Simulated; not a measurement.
# Cs2La2Zn2Te6, r2SCAN: a self-consistent calculation at fixed positions

Program: an electronic-structure code (development build), plane waves with its own PAW datasets. The cell is a slab in vacuum. It was generated, and needn't be a real material.

## Input

Lengths are in Å, energies in eV and positions fractional. Keys for the starting density, mixing and convergence are left out.

```yaml
crystal:
  lattice:
    - [4.662247, 0.0, 0.0]
    - [2.220333, 8.559513, 0.0]
    - [0.0, 0.0, 26.87946148]
  atoms:
    - { symbol: Cs, position: [0.629695, 0.513159, 0.68377343] }
    - { symbol: Cs, position: [0.188699, 0.490726, 0.4530357] }
    - { symbol: La, position: [0.993415, 0.024763, 0.34858751] }
    - { symbol: La, position: [0.911716, 0.983153, 0.56987552] }
    - { symbol: Zn, position: [0.344329, 0.069572, 0.67996105] }
    - { symbol: Zn, position: [0.515103, 0.925831, 0.45587606] }
    - { symbol: Te, position: [0.39735, 0.228482, 0.31622657] }
    - { symbol: Te, position: [0.549602, 0.749045, 0.54118388] }
    - { symbol: Te, position: [0.619155, 0.731748, 0.37526957] }
    - { symbol: Te, position: [0.310322, 0.249156, 0.60117582] }
    - { symbol: Te, position: [0.949139, 0.900102, 0.68376604] }
    - { symbol: Te, position: [0.870955, 0.150254, 0.45440373] }
kpoints:
  mp_grid: { grid: [4, 2, 1], shift: [0.5, 0.5, 0.0] }
magnetization:
  spin_polarized: false
scf:
  occupations: { method: fermi_dirac, width: 0.1083 }
  lower_state_search: "off"
hamiltonian:
  pseudopotentials: { kind: paw }
  xc: r2scan
efield:
  axis: 3
  dipole_correction: true
  amplitude: -0.138
basis:
  ecutwfc: 500
```

## Result

- Free energy: -72534.5429 eV per cell, -6044.5452 eV per atom (its zero depends on the PAW datasets)
- Energy extrapolated to zero smearing: -72534.4610 eV per cell
- Valence electrons: 160
- k-points at the start of the run: 4
- Spin: not polarised

Electrons near each atom are the smooth valence density's integral over a sphere (radii in Å: Cs 1.40, La 1.40, Zn 1.40, Te 1.40). The spheres may overlap, only waves up to 11 Å⁻¹ are summed, and the values aren't ionic charges.

| Atom | Electrons |
|---|---|
| Cs 1 | 6.67 |
| Cs 2 | 6.69 |
| La 3 | 8.14 |
| La 4 | 8.11 |
| Zn 5 | 11.06 |
| Zn 6 | 10.98 |
| Te 7 | 14.17 |
| Te 8 | 14.19 |
| Te 9 | 14.11 |
| Te 10 | 14.17 |
| Te 11 | 14.17 |
| Te 12 | 14.16 |

Long-wave Fourier components of the smooth valence density, as the integral over the cell of the density times exp(-iG·r), in electrons:

| h k l | d, Å | Re | Im |
|---|---|---|---|
| 0 0 1 | 26.880 | -112 | 6.59 |
| 0 0 2 | 13.440 | 17.3 | -1.18 |
| 0 0 3 | 8.960 | 36.0 | -10.5 |
| 0 1 0 | 8.559 | 44.9 | -3.32 |
| 0 1 1 | 8.156 | -36.2 | 4.88 |
| 0 1 -1 | 8.156 | -24.1 | -8.11 |
| 0 1 2 | 7.220 | 0.02 | 5.98 |
| 0 1 -2 | 7.220 | 2.80 | 14.1 |
| 0 0 4 | 6.720 | -19.2 | 13.0 |
| 0 1 3 | 6.189 | 25.7 | -16.3 |
| 0 1 -3 | 6.189 | -0.26 | -6.27 |
| 0 0 5 | 5.376 | -17.9 | -3.23 |
| 0 1 4 | 5.286 | -10.3 | 14.6 |
| 0 1 -4 | 5.286 | 4.18 | -6.14 |

This state isn't known to be the ground state.
